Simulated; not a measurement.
# SnAgSc, PBEsol with spin-orbit coupling: a self-consistent calculation at fixed positions

Program: an electronic-structure code (development build), plane waves with its own PAW datasets. The cell is a known structure type with other elements put in, then strained and with its atoms displaced. It was generated, and needn't be a real material.

## Input

Lengths are in Å, energies in eV and positions fractional. Keys for the starting density, mixing and convergence are left out.

```yaml
crystal:
  lattice:
    - [-0.040835, 3.168533, 3.201127]
    - [3.095042, -2.9e-05, 3.160321]
    - [3.096341, 3.129025, -0.001328]
  atoms:
    - { symbol: Sn, position: [0.006443, 0.015003, 0.94721] }
    - { symbol: Ag, position: [0.805324, 0.767707, 0.752137] }
    - { symbol: Sc, position: [0.559689, 0.474628, 0.439006] }
kpoints:
  mp_grid: { grid: [5, 5, 5], shift: [0.0, 0.5, 0.5] }
magnetization:
  noncollinear: true
  spin_orbit: true
scf:
  occupations: { method: fermi_dirac }
hamiltonian:
  pseudopotentials: { kind: paw_fr }
  xc: pbesol
basis:
  ecutwfc: 420
```

## Result

- Free energy: -15588.2285 eV per cell, -5196.0762 eV per atom (its zero depends on the PAW datasets)
- Energy extrapolated to zero smearing: -15588.2213 eV per cell
- Valence electrons: 44
- k-points at the start of the run: 63
- Spin: spinor wavefunctions, with every site's spin moment under 0.01 μB

Electrons near each atom are the smooth valence density's integral over a sphere (radii in Å: Sn 1.40, Ag 1.40, Sc 1.40). The spheres may overlap, only waves up to 11 Å⁻¹ are summed, and the values aren't ionic charges.

| Atom | Electrons |
|---|---|
| Sn 1 | 12.59 |
| Ag 2 | 18.58 |
| Sc 3 | 9.66 |

Long-wave Fourier components of the smooth valence density, as the integral over the cell of the density times exp(-iG·r), in electrons:

| h k l | d, Å | Re | Im |
|---|---|---|---|
| 1 0 0 | 3.682 | 7.60 | 15.8 |
| 0 0 1 | 3.621 | 2.43 | 14.5 |
| 0 1 0 | 3.620 | 3.85 | 12.0 |
| 1 1 1 | 3.619 | -4.38 | -12.0 |
| 1 1 0 | 3.181 | 3.20 | 3.25 |
| 1 0 1 | 3.148 | 2.52 | 7.10 |
| 0 1 1 | 3.116 | 0.90 | 6.96 |
| 2 1 1 | 2.252 | 17.2 | -7.07 |
| 1 0 -1 | 2.241 | 18.0 | -8.53 |
| 1 -1 0 | 2.229 | 19.2 | -4.27 |
| 0 1 -1 | 2.224 | 19.3 | -4.40 |
| 1 2 1 | 2.211 | 18.1 | -3.09 |
| 1 1 2 | 2.201 | 17.2 | 0.99 |
| 2 1 0 | 1.929 | -4.04 | -4.02 |

This state isn't known to be the ground state.
